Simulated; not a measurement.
# Y4S2B4, PBE: a self-consistent calculation at fixed positions

Program: an electronic-structure code (development build), plane waves with its own PAW datasets. The cell is a known structure type with other elements put in, then strained and with its atoms displaced. It was generated, and needn't be a real material.

## Input

Lengths are in Å, energies in eV and positions fractional. Keys for the starting density, mixing and convergence are left out.

```yaml
crystal:
  lattice:
    - [7.087153, 0.008327, -0.014154]
    - [0.008327, 7.12952, 0.033566]
    - [-0.007653, 0.018149, 3.827033]
  atoms:
    - { symbol: "Y", position: [0.164906, 0.691708, 0.523897] }
    - { symbol: "Y", position: [0.350311, 0.137424, 0.495362] }
    - { symbol: "Y", position: [0.790339, 0.344378, 0.487509] }
    - { symbol: "Y", position: [0.707256, 0.807528, 0.472357] }
    - { symbol: S, position: [0.024496, 0.021373, 0.939998] }
    - { symbol: S, position: [0.489235, 0.467563, 0.922912] }
    - { symbol: B, position: [0.368703, 0.846966, 0.946836] }
    - { symbol: B, position: [0.07898, 0.399472, 0.947287] }
    - { symbol: B, position: [0.630967, 0.131084, 0.954032] }
    - { symbol: B, position: [0.918992, 0.672017, 0.040349] }
kpoints:
  mp_grid: { grid: [3, 3, 5], shift: [0.5, 0.5, 0.5] }
magnetization:
  spin_polarized: false
scf:
  occupations: { method: methfessel_paxton, width: 0.0615 }
  lower_state_search: "off"
hamiltonian:
  pseudopotentials: { kind: paw }
  xc: pbe
basis:
  ecutwfc: 420
```

## Result

- Free energy: -17821.7668 eV per cell, -1782.1767 eV per atom (its zero depends on the PAW datasets)
- Energy extrapolated to zero smearing: -17821.7669 eV per cell
- Valence electrons: 68
- k-points at the start of the run: 23
- Spin: not polarised

Electrons near each atom are the smooth valence density's integral over a sphere (radii in Å: Y 1.40, S 1.32, B 1.15). The spheres may overlap, only waves up to 11 Å⁻¹ are summed, and the values aren't ionic charges.

| Atom | Electrons |
|---|---|
| Y 1 | 8.98 |
| Y 2 | 8.82 |
| Y 3 | 8.85 |
| Y 4 | 8.84 |
| S 5 | 5.12 |
| S 6 | 5.17 |
| B 7 | 2.39 |
| B 8 | 2.27 |
| B 9 | 2.40 |
| B 10 | 2.54 |

Long-wave Fourier components of the smooth valence density, as its integral over the cell times exp(-iG·r), in electrons:

| h k l | d, Å | Re | Im |
|---|---|---|---|
| 0 1 0 | 7.129 | 0.78 | 1.94 |
| 1 0 0 | 7.087 | 0.13 | 1.36 |
| 1 1 0 | 5.032 | -0.72 | 1.40 |
| 1 -1 0 | 5.020 | -4.10 | -7.81 |
| 0 0 1 | 3.827 | -12.7 | 3.52 |
| 0 2 0 | 3.565 | -7.67 | -0.01 |
| 2 0 0 | 3.543 | -7.64 | -0.18 |
| 0 1 1 | 3.385 | 0.24 | -2.28 |
| 1 0 -1 | 3.373 | -1.61 | -1.73 |
| 1 0 1 | 3.362 | 4.15 | -2.20 |
| 0 1 -1 | 3.359 | -1.09 | -1.41 |
| 1 2 0 | 3.188 | -13.7 | -2.91 |
| 1 -2 0 | 3.182 | 11.8 | -2.61 |
| 2 1 0 | 3.176 | 8.67 | -0.82 |

This state isn't known to be the ground state.
